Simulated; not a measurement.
# Pb4Mg4Ba2, PBE: a self-consistent calculation at fixed positions

Program: an electronic-structure code (development build), plane waves with its own PAW datasets. The cell is disordered. It was generated, and needn't be a real material.

## Input

Lengths are in Å, energies in eV and positions fractional. Keys for the starting density, mixing and convergence are left out.

```yaml
crystal:
  lattice:
    - [6.375064, -1.141762, 0.885155]
    - [-1.077086, 6.957798, -1.740035]
    - [-0.35913, -1.000599, 7.425082]
  atoms:
    - { symbol: Pb, position: [0.688711, 0.213346, 0.833271] }
    - { symbol: Pb, position: [0.049577, 0.612573, 0.014594] }
    - { symbol: Mg, position: [0.325556, 0.358636, 0.806081] }
    - { symbol: Mg, position: [0.102015, 0.465863, 0.558384] }
    - { symbol: Mg, position: [0.963211, 0.023804, 0.531197] }
    - { symbol: Mg, position: [0.277461, 0.797957, 0.391078] }
    - { symbol: Ba, position: [0.048831, 0.108525, 0.106127] }
    - { symbol: Ba, position: [0.584124, 0.289033, 0.384692] }
    - { symbol: Pb, position: [0.618751, 0.757526, 0.738753] }
    - { symbol: Pb, position: [0.619235, 0.680021, 0.126119] }
kpoints:
  mp_grid: { grid: [3, 3, 3], shift: [0.5, 0.5, 0.0] }
magnetization:
  spin_polarized: false
scf:
  occupations: { method: gaussian, width: 0.0449 }
  lower_state_search: "off"
hamiltonian:
  pseudopotentials: { kind: paw }
  xc: pbe
basis:
  ecutwfc: 420
```

## Result

- Free energy: -67219.4374 eV per cell, -6721.9437 eV per atom (its zero depends on the PAW datasets)
- Energy extrapolated to zero smearing: -67219.4333 eV per cell
- Valence electrons: 116
- k-points at the start of the run: 14
- Spin: not polarised

Electrons near each atom are the smooth valence density's integral over a sphere (radii in Å: Pb 1.40, Mg 1.40, Ba 1.40). The spheres may overlap, only waves up to 11 Å⁻¹ are summed, and the values aren't ionic charges.

| Atom | Electrons |
|---|---|
| Pb 1 | 12.11 |
| Pb 2 | 12.12 |
| Mg 3 | 8.99 |
| Mg 4 | 8.90 |
| Mg 5 | 8.88 |
| Mg 6 | 8.85 |
| Ba 7 | 7.41 |
| Ba 8 | 7.39 |
| Pb 9 | 12.06 |
| Pb 10 | 12.10 |

Long-wave Fourier components of the smooth valence density, as its integral over the cell times exp(-iG·r), in electrons:

| h k l | d, Å | Re | Im |
|---|---|---|---|
| 0 0 1 | 7.002 | 4.87 | 10.8 |
| 0 1 0 | 6.394 | -9.79 | 5.18 |
| 1 0 0 | 6.135 | 0.47 | 4.81 |
| 0 1 -1 | 5.820 | -21.6 | 7.66 |
| 1 -1 0 | 5.403 | 2.88 | 13.2 |
| 1 -1 1 | 5.000 | -8.07 | -2.36 |
| 1 0 -1 | 4.649 | 3.74 | 14.5 |
| 1 0 1 | 4.581 | -9.60 | 3.72 |
| 0 1 1 | 4.076 | 2.47 | -0.03 |
| 1 1 0 | 3.840 | 3.86 | 4.80 |
| 1 -1 -1 | 3.799 | 13.7 | -6.88 |
| 1 1 -1 | 3.722 | 3.75 | 10.5 |
| 0 1 -2 | 3.642 | -16.6 | 0.07 |
| 1 -2 1 | 3.507 | 2.87 | 0.64 |

This state isn't known to be the ground state.
